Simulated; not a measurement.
# Cd7, PBE: a self-consistent calculation at fixed positions

Program: an electronic-structure code (development build), plane waves with its own PAW datasets. The cell is a crystal's, with a point defect. It was generated, and needn't be a real material.

## Input

Lengths are in Å, energies in eV and positions fractional. Keys for the starting density, mixing and convergence are left out.

```yaml
crystal:
  lattice:
    - [5.318365, 3.077583, -0.030161]
    - [-3.50059, 6.077246, -0.006932]
    - [-0.020954, -0.01838, 5.480397]
  atoms:
    - { symbol: Cd, position: [0.16252, 0.270285, 0.273619] }
    - { symbol: Cd, position: [0.177667, 0.747977, 0.244441] }
    - { symbol: Cd, position: [0.64371, 0.017269, 0.25605] }
    - { symbol: Cd, position: [0.658697, 0.508992, 0.263644] }
    - { symbol: Cd, position: [0.320464, 0.483075, 0.726568] }
    - { symbol: Cd, position: [0.811433, 0.252461, 0.74686] }
    - { symbol: Cd, position: [0.846374, 0.742982, 0.774554] }
kpoints:
  mp_grid: { grid: [3, 3, 4], shift: [0.0, 0.5, 0.0] }
magnetization:
  spin_polarized: false
scf:
  occupations: { method: fermi_dirac }
  lower_state_search: "off"
hamiltonian:
  pseudopotentials: { kind: paw }
  xc: pbe
basis:
  ecutwfc: 420
```

## Result

- Free energy: -57779.6602 eV per cell, -8254.2372 eV per atom (its zero depends on the PAW datasets)
- Energy extrapolated to zero smearing: -57779.6069 eV per cell
- Valence electrons: 140
- k-points at the start of the run: 19
- Spin: not polarised

Electrons near each atom are the smooth valence density's integral over a sphere (radii in Å: Cd 1.40). The spheres may overlap, only waves up to 11 Å⁻¹ are summed, and the values aren't ionic charges.

| Atom | Electrons |
|---|---|
| Cd 1 | 18.58 |
| Cd 2 | 18.57 |
| Cd 3 | 18.56 |
| Cd 4 | 18.59 |
| Cd 5 | 18.58 |
| Cd 6 | 18.57 |
| Cd 7 | 18.56 |

Long-wave Fourier components of the smooth valence density, as its integral over the cell times exp(-iG·r), in electrons:

| h k l | d, Å | Re | Im |
|---|---|---|---|
| 0 1 0 | 7.013 | -22.0 | -2.77 |
| 1 0 0 | 6.144 | 5.68 | 12.9 |
| 0 0 1 | 5.480 | -4.36 | -17.6 |
| 1 1 0 | 4.626 | 5.78 | 18.3 |
| 1 -1 0 | 4.617 | 2.48 | 11.9 |
| 0 1 -1 | 4.322 | 1.98 | 20.6 |
| 0 1 1 | 4.314 | 4.70 | -8.59 |
| 1 0 -1 | 4.110 | 17.7 | -7.72 |
| 1 0 1 | 4.070 | -12.9 | 15.1 |
| 1 1 -1 | 3.550 | 14.7 | -5.76 |
| 1 -1 -1 | 3.542 | 5.94 | -13.5 |
| 1 -1 1 | 3.520 | -9.07 | 4.81 |
| 1 1 1 | 3.520 | -16.2 | 7.80 |
| 0 2 0 | 3.507 | -14.9 | 0.78 |

This state isn't known to be the ground state.
